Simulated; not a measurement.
# Ag2InBrH2BaGa2, PBE: a self-consistent calculation at fixed positions

Program: an electronic-structure code (development build), plane waves with its own PAW datasets. The cell is a stack of two films. It was generated, and needn't be a real material.

## Input

Lengths are in Å, energies in eV and positions fractional. Keys for the starting density, mixing and convergence are left out.

```yaml
crystal:
  lattice:
    - [4.92552, -0.012106, 0.063039]
    - [2.473243, -4.280126, 0.115895]
    - [0.125167, -0.193449, 9.669928]
  atoms:
    - { symbol: Ag, position: [0.138487, 0.706731, 0.420998] }
    - { symbol: Ag, position: [0.460856, 0.043303, 0.17503] }
    - { symbol: In, position: [0.819171, 0.387346, 0.318044] }
    - { symbol: Br, position: [0.072657, 0.698341, 0.041965] }
    - { symbol: H, position: [0.139439, 0.923578, 0.687351] }
    - { symbol: H, position: [0.48814, 0.20905, 0.550899] }
    - { symbol: Ba, position: [0.799392, 0.572394, 0.626815] }
    - { symbol: Ga, position: [0.130811, 0.905585, 0.858117] }
    - { symbol: Ga, position: [0.481605, 0.267288, 0.877752] }
kpoints:
  mp_grid: { grid: [4, 4, 2], shift: [0.0, 0.5, 0.0] }
magnetization:
  spin_polarized: false
scf:
  occupations: { method: fermi_dirac }
  lower_state_search: "off"
hamiltonian:
  pseudopotentials: { kind: paw }
  xc: pbe
basis:
  ecutwfc: 420
```

## Result

- Free energy: -37106.8293 eV per cell, -4122.9810 eV per atom (its zero depends on the PAW datasets)
- Energy extrapolated to zero smearing: -37106.7588 eV per cell
- Valence electrons: 96
- k-points at the start of the run: 16
- Spin: not polarised

Electrons near each atom are the smooth valence density's integral over a sphere (radii in Å: Ag 1.40, In 1.40, Br 1.40, H 0.66, Ba 1.40, Ga 1.40). The spheres may overlap, only waves up to 11 Å⁻¹ are summed, and the values aren't ionic charges.

| Atom | Electrons |
|---|---|
| Ag 1 | 17.99 |
| Ag 2 | 17.91 |
| In 3 | 11.36 |
| Br 4 | 6.31 |
| H 5 | 0.64 |
| H 6 | 0.55 |
| Ba 7 | 7.41 |
| Ga 8 | 12.41 |
| Ga 9 | 11.82 |

Long-wave Fourier components of the smooth valence density, as its integral over the cell times exp(-iG·r), in electrons:

| h k l | d, Å | Re | Im |
|---|---|---|---|
| 0 0 1 | 9.662 | 2.65 | -11.8 |
| 0 0 2 | 4.831 | -5.06 | 20.2 |
| 1 1 0 | 4.274 | 3.34 | 12.9 |
| 0 1 0 | 4.271 | 5.63 | 5.90 |
| 1 0 0 | 4.259 | 1.00 | -13.1 |
| 1 1 1 | 3.971 | -9.29 | 17.5 |
| 0 1 1 | 3.965 | 18.8 | -13.7 |
| 1 0 1 | 3.900 | -14.0 | -2.10 |
| 1 0 -1 | 3.893 | -18.6 | -8.85 |
| 0 1 -1 | 3.851 | 18.7 | -11.9 |
| 1 1 -1 | 3.849 | -2.41 | -8.05 |
| 1 1 2 | 3.270 | -3.03 | 45.2 |
| 0 1 2 | 3.265 | -10.7 | 5.05 |
| 0 0 3 | 3.221 | -15.9 | 3.09 |

This state isn't known to be the ground state.
